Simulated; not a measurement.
# I6HfRb2, PBE: a self-consistent calculation at fixed positions

Program: an electronic-structure code (development build), plane waves with its own PAW datasets. The cell is a known structure type with other elements put in, then strained and with its atoms displaced. It was generated, and needn't be a real material.

## Input

Lengths are in Å, energies in eV and positions fractional. Keys for the starting density, mixing and convergence are left out.

```yaml
crystal:
  lattice:
    - [-0.051042, 5.953437, 5.861304]
    - [5.452366, 0.106599, 5.703663]
    - [5.56219, 5.90562, -0.003225]
  atoms:
    - { symbol: I, position: [0.752515, 0.253247, 0.226376] }
    - { symbol: I, position: [0.250343, 0.731403, 0.248444] }
    - { symbol: I, position: [0.240636, 0.76198, 0.773978] }
    - { symbol: I, position: [0.748271, 0.273145, 0.76723] }
    - { symbol: I, position: [0.235026, 0.249243, 0.746513] }
    - { symbol: I, position: [0.777152, 0.746486, 0.230413] }
    - { symbol: Hf, position: [0.023878, 0.995379, 0.012508] }
    - { symbol: Rb, position: [0.249031, 0.239752, 0.258789] }
    - { symbol: Rb, position: [0.766478, 0.765121, 0.707203] }
kpoints:
  mp_grid: { grid: [3, 3, 3], shift: [0.5, 0.5, 0.0] }
magnetization:
  spin_polarized: false
scf:
  occupations: { method: methfessel_paxton, width: 0.011 }
  lower_state_search: "off"
hamiltonian:
  pseudopotentials: { kind: paw }
  xc: pbe
basis:
  ecutwfc: 420
```

## Result

- Free energy: -67343.5398 eV per cell, -7482.6155 eV per atom (its zero depends on the PAW datasets)
- Energy extrapolated to zero smearing: -67343.5398 eV per cell
- Valence electrons: 146
- k-points at the start of the run: 14
- Spin: not polarised

Electrons near each atom are the smooth valence density's integral over a sphere (radii in Å: I 1.40, Hf 1.40, Rb 1.40). The spheres may overlap, only waves up to 11 Å⁻¹ are summed, and the values aren't ionic charges.

| Atom | Electrons |
|---|---|
| I 1 | 15.20 |
| I 2 | 15.17 |
| I 3 | 15.21 |
| I 4 | 15.13 |
| I 5 | 15.18 |
| I 6 | 15.15 |
| Hf 7 | 24.02 |
| Rb 8 | 7.43 |
| Rb 9 | 7.43 |

Long-wave Fourier components of the smooth valence density, as its integral over the cell times exp(-iG·r), in electrons:

| h k l | d, Å | Re | Im |
|---|---|---|---|
| 1 0 0 | 6.708 | 29.0 | -3.52 |
| 0 0 1 | 6.641 | 28.8 | -2.00 |
| 1 1 1 | 6.625 | 35.3 | -4.79 |
| 0 1 0 | 6.468 | 21.1 | 0.64 |
| 1 0 1 | 5.874 | 37.4 | -3.12 |
| 1 1 0 | 5.781 | 38.0 | -2.21 |
| 0 1 1 | 5.531 | 37.6 | -0.32 |
| 2 1 1 | 4.176 | 5.98 | -6.13 |
| 0 1 -1 | 4.066 | 5.66 | 0.31 |
| 1 0 -1 | 4.055 | 6.81 | 0.35 |
| 1 1 2 | 4.049 | 6.99 | 2.40 |
| 1 -1 0 | 4.005 | 5.97 | -7.45 |
| 1 2 1 | 3.940 | 5.18 | -4.49 |
| 2 1 2 | 3.544 | 19.9 | -7.28 |

This state isn't known to be the ground state.
